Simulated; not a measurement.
# Ca2Ir2Pd6, r2SCAN: a self-consistent calculation at fixed positions

Program: an electronic-structure code (development build), plane waves with its own PAW datasets. The cell is a known structure type with other elements put in, at an estimated volume. It was generated, and needn't be a real material.

## Input

Lengths are in Å, energies in eV and positions fractional. Keys for the starting density, mixing and convergence are left out.

```yaml
crystal:
  lattice:
    - [3.424171, 0.0, 0.0]
    - [1.712085, -5.394217, 0.0]
    - [0.0, 0.0, -7.968768]
  atoms:
    - { symbol: Ca, position: [0.25019, 0.49962, 0.75] }
    - { symbol: Ca, position: [0.74981, 0.50038, 0.25] }
    - { symbol: Ir, position: [0.0, 0.0, 0.0] }
    - { symbol: Ir, position: [0.0, 0.0, 0.5] }
    - { symbol: Pd, position: [0.92539, 0.14922, 0.75] }
    - { symbol: Pd, position: [0.07461, 0.85078, 0.25] }
    - { symbol: Pd, position: [0.62679, 0.74642, 0.94954] }
    - { symbol: Pd, position: [0.37321, 0.25358, 0.44954] }
    - { symbol: Pd, position: [0.37321, 0.25358, 0.05046] }
    - { symbol: Pd, position: [0.62679, 0.74642, 0.55046] }
kpoints:
  mp_grid: { grid: [6, 4, 3], shift: [0.0, 0.5, 0.5] }
magnetization:
  spin_polarized: false
scf:
  occupations: { method: gaussian, width: 0.1063 }
  lower_state_search: "off"
hamiltonian:
  pseudopotentials: { kind: paw }
  xc: r2scan
basis:
  ecutwfc: 500
```

## Result

- Free energy: -69438.9355 eV per cell, -6943.8936 eV per atom (its zero depends on the PAW datasets)
- Energy extrapolated to zero smearing: -69438.9220 eV per cell
- Valence electrons: 162
- k-points at the start of the run: 24
- Spin: not polarised

Electrons near each atom are the smooth valence density's integral over a sphere (radii in Å: Ca 1.40, Ir 1.40, Pd 1.40). The spheres may overlap, only waves up to 11 Å⁻¹ are summed, and the values aren't ionic charges.

| Atom | Electrons |
|---|---|
| Ca 1 | 9.02 |
| Ca 2 | 9.02 |
| Ir 3 | 17.70 |
| Ir 4 | 17.70 |
| Pd 5 | 18.32 |
| Pd 6 | 18.32 |
| Pd 7 | 18.06 |
| Pd 8 | 18.06 |
| Pd 9 | 18.06 |
| Pd 10 | 18.06 |

Long-wave Fourier components of the smooth valence density, as its integral over the cell times exp(-iG·r), in electrons:

| h k l | d, Å | Re | Im |
|---|---|---|---|
| 0 1 0 | 5.394 | 29.4 | 0.00 |
| 0 1 1 | 4.467 | 5.40 | 0.00 |
| 0 1 -1 | 4.467 | -5.40 | 0.00 |
| 0 0 2 | 3.984 | 27.9 | 0.00 |
| 1 1 0 | 3.264 | 8.85 | 0.00 |
| 1 0 0 | 3.264 | 8.85 | 0.00 |
| 0 1 2 | 3.205 | 17.7 | 0.00 |
| 0 1 -2 | 3.205 | 17.7 | 0.00 |
| 1 0 1 | 3.020 | -9.74 | 0.00 |
| 1 0 -1 | 3.020 | 9.74 | 0.00 |
| 1 1 1 | 3.020 | 9.75 | 0.00 |
| 1 1 -1 | 3.020 | -9.75 | 0.00 |
| 0 2 0 | 2.697 | -20.9 | 0.00 |
| 0 2 1 | 2.555 | 19.6 | 0.00 |

This state isn't known to be the ground state.
